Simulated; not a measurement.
# ErKS2, PBE: a self-consistent calculation at fixed positions

Program: an electronic-structure code (development build), plane waves with its own PAW datasets. The cell is a known structure type with other elements put in, then strained and with its atoms displaced. It was generated, and needn't be a real material.

## Input

Lengths are in Å, energies in eV and positions fractional. Keys for the starting density, mixing and convergence are left out.

```yaml
crystal:
  lattice:
    - [4.002222, 0.012987, 0.051676]
    - [-1.989864, 3.559388, -0.141519]
    - [-1.905642, 0.945048, 7.010532]
  atoms:
    - { symbol: Er, position: [0.564244, 0.544201, 0.515074] }
    - { symbol: K, position: [0.046715, 0.068113, 0.968279] }
    - { symbol: S, position: [0.214373, 0.728037, 0.69644] }
    - { symbol: S, position: [0.802666, 0.277971, 0.306517] }
kpoints:
  mp_grid: { grid: [5, 5, 3], shift: [0.5, 0.0, 0.5] }
magnetization:
  spin_polarized: false
scf:
  occupations: { method: fermi_dirac }
  lower_state_search: "off"
hamiltonian:
  pseudopotentials: { kind: paw }
  xc: pbe
basis:
  ecutwfc: 420
```

## Result

- Free energy: -15434.0378 eV per cell, -3858.5094 eV per atom (its zero depends on the PAW datasets)
- Energy extrapolated to zero smearing: -15433.7579 eV per cell
- Valence electrons: 43
- k-points at the start of the run: 38
- Spin: not polarised

Electrons near each atom are the smooth valence density's integral over a sphere (radii in Å: Er 1.40, K 1.40, S 1.32). The spheres may overlap, only waves up to 11 Å⁻¹ are summed, and the values aren't ionic charges.

| Atom | Electrons |
|---|---|
| Er 1 | 20.08 |
| K 2 | 7.88 |
| S 3 | 5.50 |
| S 4 | 5.32 |

Long-wave Fourier components of the smooth valence density, as its integral over the cell times exp(-iG·r), in electrons:

| h k l | d, Å | Re | Im |
|---|---|---|---|
| 0 0 1 | 7.062 | -15.8 | 3.44 |
| 0 1 0 | 3.549 | -11.2 | 2.04 |
| 0 0 2 | 3.531 | 15.6 | -0.69 |
| 1 0 0 | 3.447 | -7.15 | 4.41 |
| 1 -1 -1 | 3.401 | -8.49 | 0.13 |
| 1 -1 0 | 3.358 | 14.5 | -0.99 |
| 1 0 -1 | 3.332 | 13.3 | -7.07 |
| 0 1 1 | 3.309 | 14.2 | -6.72 |
| 0 1 -1 | 3.049 | 24.1 | -5.72 |
| 1 0 1 | 2.907 | 21.5 | -7.49 |
| 1 -1 -2 | 2.836 | 22.6 | -0.42 |
| 1 -1 1 | 2.763 | -6.94 | 4.43 |
| 1 0 -2 | 2.711 | -7.95 | -0.04 |
| 0 1 2 | 2.641 | -4.29 | 5.74 |

This state isn't known to be the ground state.
